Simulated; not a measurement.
# F6CdTi, BLYP: a self-consistent calculation at fixed positions

Program: an electronic-structure code (development build), plane waves with its own PAW datasets. The cell is a slab in vacuum. It was generated, and needn't be a real material.

## Input

Lengths are in Å, energies in eV and positions fractional. Keys for the starting density, mixing and convergence are left out.

```yaml
crystal:
  lattice:
    - [5.616172, 0.0, 0.0]
    - [2.487169, -4.78778, 0.0]
    - [0.0, 0.0, 12.340122]
  atoms:
    - { symbol: F, position: [0.039671, 0.650573, 0.248548] }
    - { symbol: F, position: [0.134265, 0.070259, 0.113875] }
    - { symbol: F, position: [0.174053, 0.589305, 0.039043] }
    - { symbol: F, position: [0.541604, 0.693353, 0.329618] }
    - { symbol: F, position: [0.716185, 0.701874, 0.105068] }
    - { symbol: F, position: [0.654785, 0.187544, 0.195748] }
    - { symbol: Cd, position: [0.9298, 0.846251, 0.11242] }
    - { symbol: Ti, position: [0.29316, 0.173092, 0.292536] }
kpoints:
  mp_grid: { grid: [4, 4, 1], shift: [0.0, 0.0, 0.0] }
magnetization:
  spin_polarized: false
scf:
  occupations: { method: fermi_dirac }
  lower_state_search: "off"
hamiltonian:
  pseudopotentials: { kind: paw }
  xc: blyp
basis:
  ecutwfc: 420
```

## Result

- Free energy: -15633.1739 eV per cell, -1954.1467 eV per atom (its zero depends on the PAW datasets)
- Energy extrapolated to zero smearing: -15633.0082 eV per cell
- Valence electrons: 74
- k-points at the start of the run: 10
- Spin: not polarised

Electrons near each atom are the smooth valence density's integral over a sphere (radii in Å: F 0.96, Cd 1.40, Ti 1.40). The spheres may overlap, only waves up to 11 Å⁻¹ are summed, and the values aren't ionic charges.

| Atom | Electrons |
|---|---|
| F 1 | 6.71 |
| F 2 | 6.62 |
| F 3 | 6.81 |
| F 4 | 6.55 |
| F 5 | 6.79 |
| F 6 | 6.62 |
| Cd 7 | 20.54 |
| Ti 8 | 10.06 |

Long-wave Fourier components of the smooth valence density, as the integral over the cell of the density times exp(-iG·r), in electrons:

| h k l | d, Å | Re | Im |
|---|---|---|---|
| 0 0 1 | 12.340 | 28.4 | -53.6 |
| 0 0 2 | 6.170 | -12.9 | -27.3 |
| 1 0 0 | 4.984 | 14.7 | -0.58 |
| 0 1 0 | 4.788 | 8.32 | 17.9 |
| 1 1 0 | 4.701 | -7.63 | 16.1 |
| 1 0 1 | 4.621 | 19.0 | -2.96 |
| 1 0 -1 | 4.621 | 18.3 | 11.4 |
| 0 1 1 | 4.464 | 14.1 | 5.40 |
| 0 1 -1 | 4.464 | -3.48 | 20.9 |
| 1 1 1 | 4.393 | 12.0 | 23.6 |
| 1 1 -1 | 4.393 | -6.87 | 9.17 |
| 0 0 3 | 4.113 | -2.46 | -12.4 |
| 1 0 2 | 3.877 | 17.7 | -21.0 |
| 1 0 -2 | 3.877 | -4.24 | 22.5 |

This state isn't known to be the ground state.
